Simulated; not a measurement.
# RuBr2O2H4, a composed functional: a self-consistent calculation at fixed positions

Program: an electronic-structure code (development build), plane waves with its own PAW datasets. The cell is a known structure type with other elements put in, then strained and with its atoms displaced. It was generated, and needn't be a real material.

## Input

Lengths are in Å, energies in eV and positions fractional. Keys for the starting density, mixing and convergence are left out.

```yaml
crystal:
  lattice:
    - [3.613744, 3.973703, -0.021322]
    - [3.735516, -4.076976, 0.085711]
    - [0.449099, 0.03774, -3.742078]
  atoms:
    - { symbol: Ru, position: [0.999706, 0.99866, 0.014579] }
    - { symbol: Br, position: [0.222471, 0.245923, 0.447157] }
    - { symbol: Br, position: [0.754283, 0.76062, 0.57552] }
    - { symbol: O, position: [0.241185, 0.770513, 0.024911] }
    - { symbol: O, position: [0.758254, 0.233679, 0.00125] }
    - { symbol: H, position: [0.388096, 0.778392, 0.870309] }
    - { symbol: H, position: [0.221388, 0.599186, 0.139532] }
    - { symbol: H, position: [0.603169, 0.218706, 0.134007] }
    - { symbol: H, position: [0.784668, 0.40188, 0.859331] }
kpoints:
  mp_grid: { grid: [4, 4, 5], shift: [0.0, 0.0, 0.5] }
magnetization:
  spin_polarized: false
scf:
  occupations: { method: fermi_dirac, width: 0.0169 }
  lower_state_search: "off"
hamiltonian:
  pseudopotentials: { kind: paw }
  xc: { exchange: r2scan, correlation: pbe }
basis:
  ecutwfc: 500
```

## Result

- Free energy: -12676.9895 eV per cell, -1408.5544 eV per atom (its zero depends on the PAW datasets)
- Energy extrapolated to zero smearing: -12676.9895 eV per cell
- Valence electrons: 46
- k-points at the start of the run: 42
- Spin: not polarised

Electrons near each atom are the smooth valence density's integral over a sphere (radii in Å: Ru 1.40, Br 1.40, O 0.95, H 0.66). The spheres may overlap, only waves up to 11 Å⁻¹ are summed, and the values aren't ionic charges.

| Atom | Electrons |
|---|---|
| Ru 1 | 15.55 |
| Br 2 | 6.23 |
| Br 3 | 6.22 |
| O 4 | 6.15 |
| O 5 | 6.12 |
| H 6 | 1.16 |
| H 7 | 0.95 |
| H 8 | 1.17 |
| H 9 | 0.88 |

Long-wave Fourier components of the smooth valence density, as its integral over the cell times exp(-iG·r), in electrons:

| h k l | d, Å | Re | Im |
|---|---|---|---|
| 0 1 0 | 5.495 | 14.4 | 0.09 |
| 1 0 0 | 5.324 | 14.2 | 0.08 |
| 1 -1 0 | 4.023 | 8.23 | 0.56 |
| 0 0 1 | 3.745 | 15.5 | -1.36 |
| 1 1 0 | 3.651 | 14.6 | -0.40 |
| 1 0 1 | 3.214 | 6.14 | -0.90 |
| 0 1 1 | 3.195 | 8.43 | -0.73 |
| 0 1 -1 | 3.003 | 12.0 | 1.12 |
| 1 0 -1 | 2.932 | 12.1 | 1.17 |
| 1 -1 1 | 2.776 | -4.78 | -0.41 |
| 1 1 1 | 2.772 | 23.2 | -1.59 |
| 0 2 0 | 2.748 | -4.76 | 0.54 |
| 1 -1 -1 | 2.708 | -4.60 | -0.74 |
| 2 0 0 | 2.662 | -4.60 | -0.58 |

This state isn't known to be the ground state.
